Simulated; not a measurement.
# WGa, a composed functional: a self-consistent calculation at fixed positions

Program: an electronic-structure code (development build), plane waves with its own PAW datasets. The cell is a known structure type with other elements put in, at an estimated volume. It was generated, and needn't be a real material.

## Input

Lengths are in Å, energies in eV and positions fractional. Keys for the starting density, mixing and convergence are left out.

```yaml
crystal:
  lattice:
    - [3.284326, 0.0, 0.0]
    - [-1.642163, 2.844314, 0.0]
    - [0.0, 0.0, 3.203599]
  atoms:
    - { symbol: W, position: [0.0, 0.0, 0.0] }
    - { symbol: Ga, position: [0.66667, 0.33333, 0.5] }
kpoints:
  mp_grid: { grid: [4, 4, 4], shift: [0, 0, 0] }
magnetization:
  spin_polarized: false
scf:
  occupations: { method: fermi_dirac }
hamiltonian:
  pseudopotentials: { kind: paw }
  xc: { exchange: pbesol, correlation: pbesol, exx: { coeff: 0.075 } }
basis:
  ecutwfc: 420
```

## Result

The hybrid ran on the mesh above. Its free energy and density were then corrected to a 6×6×6 mesh, by adding the change that a PBEsol run showed between the two meshes.

- Free energy: -14011.8256 eV per cell, -7005.9128 eV per atom (its zero depends on the PAW datasets)
- Valence electrons: 27
- k-points at the start of the run: 12
- Spin: not polarised

Electrons near each atom are the smooth valence density's integral over a sphere (radii in Å: W 1.40, Ga 1.40). The spheres may overlap, only waves up to 11 Å⁻¹ are summed, and the values aren't ionic charges.

| Atom | Electrons |
|---|---|
| W 1 | 12.67 |
| Ga 2 | 12.99 |

Long-wave Fourier components of the smooth valence density, as its integral over the cell times exp(-iG·r), in electrons:

| h k l | d, Å | Re | Im |
|---|---|---|---|
| 0 0 1 | 3.204 | -1.62 | 0.00 |
| 0 1 0 | 2.844 | 2.46 | -7.63 |
| 1 0 0 | 2.844 | 2.46 | 7.63 |
| 1 -1 0 | 2.844 | 2.46 | -7.63 |
| 1 0 1 | 2.127 | 7.95 | -6.26 |
| 1 0 -1 | 2.127 | 7.95 | -6.26 |
| 0 1 1 | 2.127 | 7.95 | 6.26 |
| 0 1 -1 | 2.127 | 7.95 | 6.26 |
| 1 -1 1 | 2.127 | 7.95 | 6.26 |
| 1 -1 -1 | 2.127 | 7.95 | 6.26 |
| 1 1 0 | 1.642 | 8.35 | 0.00 |
| 2 -1 0 | 1.642 | 8.35 | 0.00 |
| 1 -2 0 | 1.642 | 8.35 | 0.00 |
| 0 0 2 | 1.602 | 7.87 | 0.00 |

This state isn't known to be the ground state.
